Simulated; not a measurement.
# YbSe, r2SCAN: a self-consistent calculation at fixed positions

Program: an electronic-structure code (development build), plane waves with its own PAW datasets. The cell is strained, with displaced atoms. It was generated, and needn't be a real material.

## Input

Lengths are in Å, energies in eV and positions fractional. Keys for the starting density, mixing and convergence are left out.

```yaml
crystal:
  lattice:
    - [0.019817, 3.038763, 2.985172]
    - [2.981339, 0.015194, 2.989795]
    - [2.962016, 3.024063, 0.034517]
  atoms:
    - { symbol: Yb, position: [0.550513, 0.456648, 0.512492] }
    - { symbol: Se, position: [0.02612, 0.958389, 0.023602] }
kpoints:
  mp_grid: { grid: [5, 5, 5], shift: [0.5, 0.5, 0.0] }
magnetization:
  spin_polarized: false
scf:
  occupations: { method: fermi_dirac }
  lower_state_search: standard
hamiltonian:
  pseudopotentials: { kind: paw }
  xc: r2scan
basis:
  ecutwfc: 500
```

## Result

- Free energy: -19288.4504 eV per cell, -9644.2252 eV per atom (its zero depends on the PAW datasets)
- Energy extrapolated to zero smearing: -19288.4305 eV per cell
- Valence electrons: 40
- k-points at the start of the run: 63
- Spin: not polarised

Electrons near each atom are the smooth valence density's integral over a sphere (radii in Å: Yb 1.40, Se 1.40). The spheres may overlap, only waves up to 11 Å⁻¹ are summed, and the values aren't ionic charges.

| Atom | Electrons |
|---|---|
| Yb 1 | 22.02 |
| Se 2 | 15.20 |

Long-wave Fourier components of the smooth valence density, as its integral over the cell times exp(-iG·r), in electrons:

| h k l | d, Å | Re | Im |
|---|---|---|---|
| 1 1 1 | 3.474 | -5.72 | 1.59 |
| 0 1 0 | 3.450 | -5.59 | -1.70 |
| 1 0 0 | 3.442 | -5.10 | 3.60 |
| 0 0 1 | 3.420 | -5.90 | -0.37 |
| 1 0 1 | 3.024 | 25.8 | -9.78 |
| 1 1 0 | 2.970 | 27.2 | 0.32 |
| 0 1 1 | 2.962 | 26.8 | 4.38 |
| 2 1 1 | 2.130 | 19.6 | -7.21 |
| 1 1 2 | 2.116 | 20.5 | -4.17 |
| 1 -1 0 | 2.116 | 18.0 | -10.4 |
| 1 2 1 | 2.111 | 20.5 | 3.59 |
| 0 1 -1 | 2.108 | 19.4 | 7.60 |
| 1 0 -1 | 2.083 | 20.2 | -3.09 |
| 2 1 2 | 1.824 | -2.84 | 2.88 |

This state isn't known to be the ground state.
